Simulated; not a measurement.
# CuF, PBE: a self-consistent calculation at fixed positions

Program: an electronic-structure code (development build), plane waves with its own PAW datasets. The cell matches entry 9008843 of the Crystallography Open Database, at 1.036 times its volume per atom.

## Input

Lengths are in Å, energies in eV and positions fractional. Keys for the starting density, mixing and convergence are left out.

```yaml
crystal:
  lattice:
    - [0.0, 2.153051, 2.153051]
    - [2.153051, 0.0, 2.153051]
    - [2.153051, 2.153051, 0.0]
  atoms:
    - { symbol: Cu, position: [0.0, 0.0, 0.0] }
    - { symbol: F, position: [0.25, 0.25, 0.25] }
kpoints:
  mp_grid: { grid: [7, 7, 7], shift: [0.0, 0.0, 0.0] }
magnetization:
  spin_polarized: false
scf:
  occupations: { method: gaussian, width: 0.0255 }
  lower_state_search: "off"
hamiltonian:
  pseudopotentials: { kind: paw }
  xc: pbe
basis:
  ecutwfc: 420
```

## Result

- Free energy: -7431.2018 eV per cell, -3715.6009 eV per atom (its zero depends on the PAW datasets)
- Energy extrapolated to zero smearing: -7431.2013 eV per cell
- Valence electrons: 26
- k-points at the start of the run: 20
- Spin: not polarised

Electrons near each atom are the smooth valence density's integral over a sphere (radii in Å: Cu 1.40, F 0.96). The spheres may overlap, only waves up to 11 Å⁻¹ are summed, and the values aren't ionic charges.

| Atom | Electrons |
|---|---|
| Cu 1 | 19.66 |
| F 2 | 6.87 |

Long-wave Fourier components of the smooth valence density, as its integral over the cell times exp(-iG·r), in electrons:

| h k l | d, Å | Re | Im |
|---|---|---|---|
| 0 0 1 | 2.486 | 13.3 | -4.79 |
| 0 1 0 | 2.486 | 13.3 | -4.79 |
| 1 0 0 | 2.486 | 13.3 | -4.79 |
| 1 1 1 | 2.486 | 13.3 | 4.79 |
| 0 1 1 | 2.153 | 7.85 | 0.00 |
| 1 0 1 | 2.153 | 7.85 | 0.00 |
| 1 1 0 | 2.153 | 7.85 | 0.00 |
| 0 1 -1 | 1.522 | 11.6 | 0.00 |
| 1 0 -1 | 1.522 | 11.6 | 0.00 |
| 1 1 2 | 1.522 | 11.6 | 0.00 |
| 1 2 1 | 1.522 | 11.6 | 0.00 |
| 1 -1 0 | 1.522 | 11.6 | 0.00 |
| 2 1 1 | 1.522 | 11.6 | 0.00 |
| 0 1 2 | 1.298 | 7.16 | 2.03 |

This state isn't known to be the ground state.
